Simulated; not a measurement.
# I6Cs2Ge2Zr4O4S4, r2SCAN: a self-consistent calculation at fixed positions

Program: an electronic-structure code (development build), plane waves with its own PAW datasets. The cell is a stack of two films. It was generated, and needn't be a real material.

## Input

Lengths are in Å, energies in eV and positions fractional. Keys for the starting density, mixing and convergence are left out.

```yaml
crystal:
  lattice:
    - [6.059843, -0.231572, 0.194725]
    - [0.306497, -5.597385, 0.047847]
    - [0.626268, -0.146159, 19.437115]
  atoms:
    - { symbol: I, position: [0.497194, 0.465724, 0.079926] }
    - { symbol: I, position: [0.549121, 0.420306, 0.411307] }
    - { symbol: I, position: [0.974111, 0.966176, 0.077068] }
    - { symbol: I, position: [0.021786, 0.986825, 0.412667] }
    - { symbol: I, position: [0.475587, 0.950093, 0.25111] }
    - { symbol: I, position: [0.534452, 0.967033, 0.579517] }
    - { symbol: Cs, position: [0.026046, 0.447633, 0.254787] }
    - { symbol: Cs, position: [0.037578, 0.512171, 0.577612] }
    - { symbol: Ge, position: [0.528524, 0.956008, 0.091165] }
    - { symbol: Ge, position: [0.586143, 0.990381, 0.419632] }
    - { symbol: Zr, position: [0.795752, 0.141461, 0.824748] }
    - { symbol: Zr, position: [0.187237, 0.991114, 0.956421] }
    - { symbol: Zr, position: [0.664811, 0.614423, 0.922015] }
    - { symbol: Zr, position: [0.286469, 0.520151, 0.797586] }
    - { symbol: O, position: [0.427679, 0.730292, 0.711327] }
    - { symbol: O, position: [0.586814, 0.371584, 0.861197] }
    - { symbol: O, position: [0.062848, 0.222331, 0.756586] }
    - { symbol: O, position: [0.929369, 0.879699, 0.907234] }
    - { symbol: S, position: [0.057876, 0.368056, 0.899013] }
    - { symbol: S, position: [0.882122, 0.741962, 0.748421] }
    - { symbol: S, position: [0.414632, 0.88039, 0.850789] }
    - { symbol: S, position: [0.550824, 0.189847, 0.710424] }
kpoints:
  mp_grid: { grid: [3, 3, 1], shift: [0.5, 0.5, 0.0] }
magnetization:
  spin_polarized: false
scf:
  occupations: { method: fermi_dirac }
  lower_state_search: "off"
hamiltonian:
  pseudopotentials: { kind: paw }
  xc: r2scan
basis:
  ecutwfc: 500
```

## Result

- Free energy: -87837.8771 eV per cell, -3992.6308 eV per atom (its zero depends on the PAW datasets)
- Energy extrapolated to zero smearing: -87837.7269 eV per cell
- Valence electrons: 244
- k-points at the start of the run: 5
- Spin: not polarised

Electrons near each atom are the smooth valence density's integral over a sphere (radii in Å: I 1.40, Cs 1.40, Ge 1.40, Zr 1.40, O 0.95, S 1.32). The spheres may overlap, only waves up to 11 Å⁻¹ are summed, and the values aren't ionic charges.

| Atom | Electrons |
|---|---|
| I 1 | 15.12 |
| I 2 | 15.21 |
| I 3 | 15.23 |
| I 4 | 15.14 |
| I 5 | 15.07 |
| I 6 | 15.03 |
| Cs 7 | 6.67 |
| Cs 8 | 6.66 |
| Ge 9 | 12.66 |
| Ge 10 | 12.78 |
| Zr 11 | 10.38 |
| Zr 12 | 10.16 |
| Zr 13 | 10.13 |
| Zr 14 | 9.84 |
| O 15 | 5.38 |
| O 16 | 5.94 |
| O 17 | 5.53 |
| O 18 | 5.71 |
| S 19 | 5.60 |
| S 20 | 5.11 |
| S 21 | 5.58 |
| S 22 | 5.04 |

Long-wave Fourier components of the smooth valence density, as its integral over the cell times exp(-iG·r), in electrons:

| h k l | d, Å | Re | Im |
|---|---|---|---|
| 0 0 1 | 19.406 | 22.3 | 8.91 |
| 0 0 2 | 9.703 | 13.3 | 28.2 |
| 0 0 3 | 6.469 | -13.3 | -35.8 |
| 1 0 0 | 6.029 | -39.5 | 11.9 |
| 1 0 1 | 5.863 | 11.0 | 9.15 |
| 1 0 -1 | 5.657 | 8.99 | -17.2 |
| 0 1 0 | 5.581 | 42.7 | 4.89 |
| 0 1 1 | 5.381 | -3.73 | -12.9 |
| 0 1 -1 | 5.347 | -8.14 | 25.2 |
| 1 0 2 | 5.272 | -8.04 | 24.1 |
| 1 0 -2 | 4.982 | 7.43 | -3.66 |
| 0 1 2 | 4.863 | 26.5 | -1.48 |
| 0 0 4 | 4.851 | -27.8 | -11.2 |
| 0 1 -2 | 4.813 | 3.64 | 12.4 |

This state isn't known to be the ground state.
